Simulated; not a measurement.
# Nb2Mn2N4, PBE +U: a self-consistent calculation at fixed positions

Program: an electronic-structure code (development build), plane waves with its own PAW datasets. The cell is a known structure type with other elements put in, at an estimated volume. It was generated, and needn't be a real material.

## Input

Lengths are in Å, energies in eV and positions fractional. Keys for the starting density, mixing and convergence are left out.

```yaml
crystal:
  lattice:
    - [1.56442148, 2.70966141, 0.0]
    - [-1.56442148, 0.9032238, 5.79940344]
    - [3.12884295, -1.80643761, 5.79940344]
  atoms:
    - { symbol: Nb, position: [0.0, 0.0, 0.5] }
    - { symbol: Nb, position: [0.5, 0.5, 0.0] }
    - { symbol: Mn, position: [0.0, 0.0, 0.0] }
    - { symbol: Mn, position: [0.5, 0.5, 0.5] }
    - { symbol: "N", position: [0.0, 0.238, 0.119] }
    - { symbol: "N", position: [0.5, 0.738, 0.619] }
    - { symbol: "N", position: [0.0, 0.762, 0.881] }
    - { symbol: "N", position: [0.5, 0.262, 0.381] }
kpoints:
  mp_grid: { grid: [6, 4, 4], shift: [0.5, 0.5, 0.5] }
magnetization:
  spin_polarized: true
  magnetic_field: 23.77
scf:
  occupations: { method: fermi_dirac, width: 0.0262 }
hamiltonian:
  pseudopotentials: { kind: paw }
  xc: pbe
  hubbard:
    projectors: all-electron-ortho-atomic
    sites:
      - { species: Mn, l: d, u_eff: 1.55 }
      - { species: Nb, l: d, u_eff: 3.63 }
total_charge: -1
basis:
  ecutwfc: 420
```

## Result

- Free energy: -18415.5886 eV per cell, -2301.9486 eV per atom (its zero depends on the PAW datasets)
- Energy extrapolated to zero smearing: -18415.5855 eV per cell
- Valence electrons: 77
- k-points at the start of the run: 24
- Spin: collinear
- Total spin moment of the cell: about 7.0 μB

Electrons near each atom are the smooth valence density's integral over a sphere (radii in Å: Nb 1.40, Mn 1.40, N 1.02). The spheres may overlap, only waves up to 11 Å⁻¹ are summed, and the values aren't ionic charges. The spin moments are the program's own, from other spheres that don't overlap.

| Atom | Electrons | Spin moment, μB |
|---|---|---|
| Nb 1 | 12.54 | -0.14 |
| Nb 2 | 12.54 | -0.14 |
| Mn 3 | 14.31 | 3.38 |
| Mn 4 | 14.31 | 3.38 |
| N 5 | 5.29 | 0.01 |
| N 6 | 5.29 | 0.01 |
| N 7 | 5.29 | 0.01 |
| N 8 | 5.29 | 0.01 |

Long-wave Fourier components of the smooth valence density, as its integral over the cell times exp(-iG·r), in electrons:

| h k l | d, Å | Re | Im |
|---|---|---|---|
| 0 1 1 | 5.799 | -5.79 | 0.00 |
| 0 2 2 | 2.900 | 30.3 | 0.00 |
| 1 0 1 | 2.677 | 16.8 | 0.00 |
| 1 0 -1 | 2.677 | 16.8 | 0.00 |
| 0 1 -1 | 2.677 | 16.8 | 0.00 |
| 1 1 0 | 2.587 | 31.0 | 0.00 |
| 1 -1 0 | 2.587 | 31.0 | 0.00 |
| 0 0 2 | 2.587 | 30.9 | 0.00 |
| 1 1 2 | 2.300 | 16.0 | 0.00 |
| 1 -1 -2 | 2.300 | 16.0 | 0.00 |
| 0 2 0 | 2.300 | 16.0 | 0.00 |
| 1 2 1 | 2.138 | -0.34 | 0.00 |
| 1 -2 -1 | 2.138 | -0.34 | 0.00 |
| 0 1 3 | 2.138 | -0.34 | 0.00 |

This state isn't known to be the ground state.
